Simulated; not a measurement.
# In3Na, a composed functional: a self-consistent calculation at fixed positions

Program: an electronic-structure code (development build), plane waves with its own PAW datasets. The cell is a known structure type with other elements put in, at an estimated volume. It was generated, and needn't be a real material.

## Input

Lengths are in Å, energies in eV and positions fractional. Keys for the starting density, mixing and convergence are left out.

```yaml
crystal:
  lattice:
    - [4.44859, 0.0, 0.0]
    - [0.0, 4.44859, 0.0]
    - [0.0, 0.0, 4.44859]
  atoms:
    - { symbol: In, position: [0.0, 0.5, 0.5] }
    - { symbol: In, position: [0.5, 0.0, 0.5] }
    - { symbol: In, position: [0.5, 0.5, 0.0] }
    - { symbol: Na, position: [0.0, 0.0, 0.0] }
kpoints:
  mp_grid: { grid: [4, 4, 4], shift: [0.0, 0.0, 0.0] }
magnetization:
  spin_polarized: false
scf:
  occupations: { method: fermi_dirac }
  lower_state_search: "off"
hamiltonian:
  pseudopotentials: { kind: paw }
  xc: { exchange: r2scan, correlation: pbe }
basis:
  ecutwfc: 500
```

## Result

- Free energy: -18323.2363 eV per cell, -4580.8091 eV per atom (its zero depends on the PAW datasets)
- Energy extrapolated to zero smearing: -18323.2047 eV per cell
- Valence electrons: 48
- k-points at the start of the run: 10
- Spin: not polarised

Electrons near each atom are the smooth valence density's integral over a sphere (radii in Å: In 1.40, Na 1.40). The spheres may overlap, only waves up to 11 Å⁻¹ are summed, and the values aren't ionic charges.

| Atom | Electrons |
|---|---|
| In 1 | 11.48 |
| In 2 | 11.48 |
| In 3 | 11.48 |
| Na 4 | 8.42 |

Long-wave Fourier components of the smooth valence density, as its integral over the cell times exp(-iG·r), in electrons:

| h k l | d, Å | Re | Im |
|---|---|---|---|
| 0 0 1 | 4.449 | -2.27 | 0.00 |
| 0 1 0 | 4.449 | -2.27 | 0.00 |
| 1 0 0 | 4.449 | -2.27 | 0.00 |
| 0 1 1 | 3.146 | -1.13 | 0.00 |
| 0 1 -1 | 3.146 | -1.13 | 0.00 |
| 1 0 1 | 3.146 | -1.13 | 0.00 |
| 1 0 -1 | 3.146 | -1.13 | 0.00 |
| 1 1 0 | 3.146 | -1.13 | 0.00 |
| 1 -1 0 | 3.146 | -1.13 | 0.00 |
| 1 1 1 | 2.568 | 25.6 | 0.00 |
| 1 1 -1 | 2.568 | 25.6 | 0.00 |
| 1 -1 1 | 2.568 | 25.6 | 0.00 |
| 1 -1 -1 | 2.568 | 25.6 | 0.00 |
| 0 0 2 | 2.224 | 22.1 | 0.00 |

This state isn't known to be the ground state.
